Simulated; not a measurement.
# Fe2S8Nb4, r2SCAN: a self-consistent calculation at fixed positions

Program: an electronic-structure code (development build), plane waves with its own PAW datasets. The cell is a known structure type with other elements put in, then strained and with its atoms displaced. It was generated, and needn't be a real material.

## Input

Lengths are in Å, energies in eV and positions fractional. Keys for the starting density, mixing and convergence are left out.

```yaml
crystal:
  lattice:
    - [0.097871, 5.171819, 5.229483]
    - [5.077836, -0.0229, 5.350254]
    - [5.140923, 5.355677, -0.085986]
  atoms:
    - { symbol: Fe, position: [0.967927, 0.027132, 0.00248] }
    - { symbol: Fe, position: [0.247941, 0.247977, 0.281122] }
    - { symbol: S, position: [0.411274, 0.369178, 0.380377] }
    - { symbol: S, position: [0.386589, 0.887963, 0.87427] }
    - { symbol: S, position: [0.402245, 0.34595, 0.873487] }
    - { symbol: S, position: [0.895857, 0.385627, 0.868978] }
    - { symbol: S, position: [0.841626, 0.374932, 0.396371] }
    - { symbol: S, position: [0.893365, 0.87242, 0.847333] }
    - { symbol: S, position: [0.362249, 0.883502, 0.380634] }
    - { symbol: S, position: [0.868196, 0.865692, 0.364481] }
    - { symbol: Nb, position: [0.638307, 0.594411, 0.63599] }
    - { symbol: Nb, position: [0.120511, 0.643266, 0.618163] }
    - { symbol: Nb, position: [0.634442, 0.635764, 0.109805] }
    - { symbol: Nb, position: [0.633934, 0.110651, 0.618358] }
kpoints:
  mp_grid: { grid: [3, 3, 3], shift: [0.0, 0.0, 0.0] }
magnetization:
  spin_polarized: false
scf:
  occupations: { method: gaussian, width: 0.1343 }
  lower_state_search: "off"
hamiltonian:
  pseudopotentials: { kind: paw }
  xc: r2scan
basis:
  ecutwfc: 500
```

## Result

- Free energy: -34480.6247 eV per cell, -2462.9018 eV per atom (its zero depends on the PAW datasets)
- Energy extrapolated to zero smearing: -34480.5451 eV per cell
- Valence electrons: 132
- k-points at the start of the run: 14
- Spin: not polarised

Electrons near each atom are the smooth valence density's integral over a sphere (radii in Å: Fe 1.40, S 1.32, Nb 1.40). The spheres may overlap, only waves up to 11 Å⁻¹ are summed, and the values aren't ionic charges.

| Atom | Electrons |
|---|---|
| Fe 1 | 15.66 |
| Fe 2 | 15.53 |
| S 3 | 5.51 |
| S 4 | 5.41 |
| S 5 | 5.38 |
| S 6 | 5.55 |
| S 7 | 5.57 |
| S 8 | 5.56 |
| S 9 | 5.44 |
| S 10 | 5.44 |
| Nb 11 | 11.14 |
| Nb 12 | 11.21 |
| Nb 13 | 11.12 |
| Nb 14 | 11.29 |

Long-wave Fourier components of the smooth valence density, as its integral over the cell times exp(-iG·r), in electrons:

| h k l | d, Å | Re | Im |
|---|---|---|---|
| 0 0 1 | 6.151 | -4.17 | 2.62 |
| 0 1 0 | 6.050 | 0.97 | -2.05 |
| 1 1 1 | 6.026 | -0.50 | -1.95 |
| 1 0 0 | 5.872 | -0.25 | 6.44 |
| 1 1 0 | 5.330 | 0.65 | 0.33 |
| 1 0 1 | 5.270 | -1.86 | 5.16 |
| 0 1 1 | 5.059 | -0.13 | -0.07 |
| 0 1 -1 | 3.823 | 24.8 | 2.23 |
| 1 1 2 | 3.708 | 24.6 | -6.05 |
| 1 2 1 | 3.683 | 24.9 | -6.92 |
| 2 1 1 | 3.676 | 24.9 | 1.54 |
| 1 0 -1 | 3.655 | 24.6 | 3.64 |
| 1 -1 0 | 3.594 | 23.7 | -1.26 |
| 1 1 -1 | 3.232 | 20.5 | -22.7 |

This state isn't known to be the ground state.
